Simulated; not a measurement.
# Rh4B4, PBE: a self-consistent calculation at fixed positions

Program: an electronic-structure code (development build), plane waves with its own PAW datasets. The cell is a known structure type with other elements put in, then strained and with its atoms displaced. It was generated, and needn't be a real material.

## Input

Lengths are in Å, energies in eV and positions fractional. Keys for the starting density, mixing and convergence are left out.

```yaml
crystal:
  lattice:
    - [4.139917, 0.032463, -0.038254]
    - [0.032321, 4.092688, 0.009146]
    - [1.915262, 0.025311, 4.47775]
  atoms:
    - { symbol: Rh, position: [0.238339, 0.871557, 0.081442] }
    - { symbol: Rh, position: [0.26782, 0.317424, 0.405764] }
    - { symbol: Rh, position: [0.779115, 0.11659, 0.873569] }
    - { symbol: Rh, position: [0.691468, 0.634441, 0.616479] }
    - { symbol: B, position: [0.161334, 0.865204, 0.63346] }
    - { symbol: B, position: [0.310081, 0.396022, 0.951975] }
    - { symbol: B, position: [0.789899, 0.152192, 0.38246] }
    - { symbol: B, position: [0.659443, 0.635042, 0.124927] }
kpoints:
  mp_grid: { grid: [5, 5, 4], shift: [0.0, 0.0, 0.0] }
magnetization:
  spin_polarized: false
scf:
  occupations: { method: fermi_dirac }
  lower_state_search: "off"
hamiltonian:
  pseudopotentials: { kind: paw }
  xc: pbe
basis:
  ecutwfc: 420
```

## Result

- Free energy: -26231.5841 eV per cell, -3278.9480 eV per atom (its zero depends on the PAW datasets)
- Energy extrapolated to zero smearing: -26231.5179 eV per cell
- Valence electrons: 80
- k-points at the start of the run: 51
- Spin: not polarised

Electrons near each atom are the smooth valence density's integral over a sphere (radii in Å: Rh 1.40, B 1.15). The spheres may overlap, only waves up to 11 Å⁻¹ are summed, and the values aren't ionic charges.

| Atom | Electrons |
|---|---|
| Rh 1 | 17.27 |
| Rh 2 | 17.13 |
| Rh 3 | 17.34 |
| Rh 4 | 17.07 |
| B 5 | 3.25 |
| B 6 | 3.23 |
| B 7 | 2.93 |
| B 8 | 2.94 |

Long-wave Fourier components of the smooth valence density, as its integral over the cell times exp(-iG·r), in electrons:

| h k l | d, Å | Re | Im |
|---|---|---|---|
| 0 0 1 | 4.495 | 0.51 | 3.89 |
| 0 1 0 | 4.092 | 4.32 | -1.30 |
| 1 0 0 | 3.821 | -2.99 | -0.92 |
| 1 0 1 | 3.696 | -21.0 | -1.57 |
| 0 1 1 | 3.033 | 15.8 | 4.26 |
| 0 1 -1 | 3.019 | 20.7 | 3.76 |
| 1 1 0 | 2.811 | 4.11 | -3.88 |
| 1 -1 0 | 2.775 | 8.03 | 0.87 |
| 1 1 1 | 2.765 | 21.2 | 5.14 |
| 1 -1 1 | 2.721 | -25.8 | 0.43 |
| 1 0 -1 | 2.479 | 22.8 | -0.65 |
| 1 0 2 | 2.378 | -0.96 | -4.15 |
| 0 0 2 | 2.248 | 8.24 | 0.33 |
| 1 1 -1 | 2.125 | 15.0 | -1.89 |

This state isn't known to be the ground state.
